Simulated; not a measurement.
# O7SrAl2B2, r2SCAN: a self-consistent calculation at fixed positions

Program: an electronic-structure code (development build), plane waves with its own PAW datasets. The cell is a slab in vacuum. It was generated, and needn't be a real material.

## Input

Lengths are in Å, energies in eV and positions fractional. Keys for the starting density, mixing and convergence are left out.

```yaml
crystal:
  lattice:
    - [4.919859, 0.0, 0.0]
    - [0.060684, -8.582926, 0.0]
    - [0.0, 0.0, 20.17874483]
  atoms:
    - { symbol: O, position: [0.347442, 0.566931, 0.47516502] }
    - { symbol: O, position: [0.624975, 0.304401, 0.5426562] }
    - { symbol: O, position: [0.223796, 0.229554, 0.44466805] }
    - { symbol: O, position: [0.10103, 0.348884, 0.57470494] }
    - { symbol: O, position: [0.580438, 0.935239, 0.57761546] }
    - { symbol: O, position: [0.649426, 0.817828, 0.42123532] }
    - { symbol: O, position: [0.241357, 0.887338, 0.51581897] }
    - { symbol: Sr, position: [0.811499, 0.07506, 0.4778603] }
    - { symbol: Al, position: [0.315476, 0.379054, 0.50838711] }
    - { symbol: Al, position: [0.322749, 0.760239, 0.44975004] }
    - { symbol: B, position: [0.30891, 0.924035, 0.57876468] }
    - { symbol: B, position: [0.791693, 0.352874, 0.57727768] }
kpoints:
  mp_grid: { grid: [4, 2, 1], shift: [0.0, 0.0, 0.0] }
magnetization:
  spin_polarized: false
scf:
  occupations: { method: fermi_dirac }
  lower_state_search: "off"
hamiltonian:
  pseudopotentials: { kind: paw }
  xc: r2scan
efield:
  axis: 3
  dipole_correction: true
  amplitude: 0.041
basis:
  ecutwfc: 500
```

## Result

- Free energy: -8931.0935 eV per cell, -744.2578 eV per atom (its zero depends on the PAW datasets)
- Energy extrapolated to zero smearing: -8931.0464 eV per cell
- Valence electrons: 64
- k-points at the start of the run: 6
- Spin: not polarised

Electrons near each atom are the smooth valence density's integral over a sphere (radii in Å: O 0.95, Sr 1.40, Al 1.40, B 1.15). The spheres may overlap, only waves up to 11 Å⁻¹ are summed, and the values aren't ionic charges.

| Atom | Electrons |
|---|---|
| O 1 | 5.81 |
| O 2 | 6.13 |
| O 3 | 5.58 |
| O 4 | 5.78 |
| O 5 | 5.77 |
| O 6 | 5.59 |
| O 7 | 5.94 |
| Sr 8 | 7.97 |
| Al 9 | 4.07 |
| Al 10 | 3.45 |
| B 11 | 4.37 |
| B 12 | 4.73 |

Long-wave Fourier components of the smooth valence density, as the integral over the cell of the density times exp(-iG·r), in electrons:

| h k l | d, Å | Re | Im |
|---|---|---|---|
| 0 0 1 | 20.179 | -59.5 | 2.39 |
| 0 0 2 | 10.089 | 47.3 | -3.83 |
| 0 1 0 | 8.583 | 9.29 | -6.26 |
| 0 1 1 | 7.898 | -4.93 | 5.68 |
| 0 1 -1 | 7.898 | -12.0 | 6.43 |
| 0 0 3 | 6.726 | -30.7 | 3.75 |
| 0 1 2 | 6.537 | 0.30 | -4.68 |
| 0 1 -2 | 6.537 | 12.4 | -6.11 |
| 0 1 3 | 5.294 | 3.22 | 3.25 |
| 0 1 -3 | 5.294 | -10.4 | 5.13 |
| 0 0 4 | 5.045 | 13.9 | -2.22 |
| 1 0 0 | 4.920 | -8.51 | -3.79 |
| 1 0 1 | 4.780 | 7.73 | 4.26 |
| 1 0 -1 | 4.780 | 7.79 | 3.70 |

This state isn't known to be the ground state.
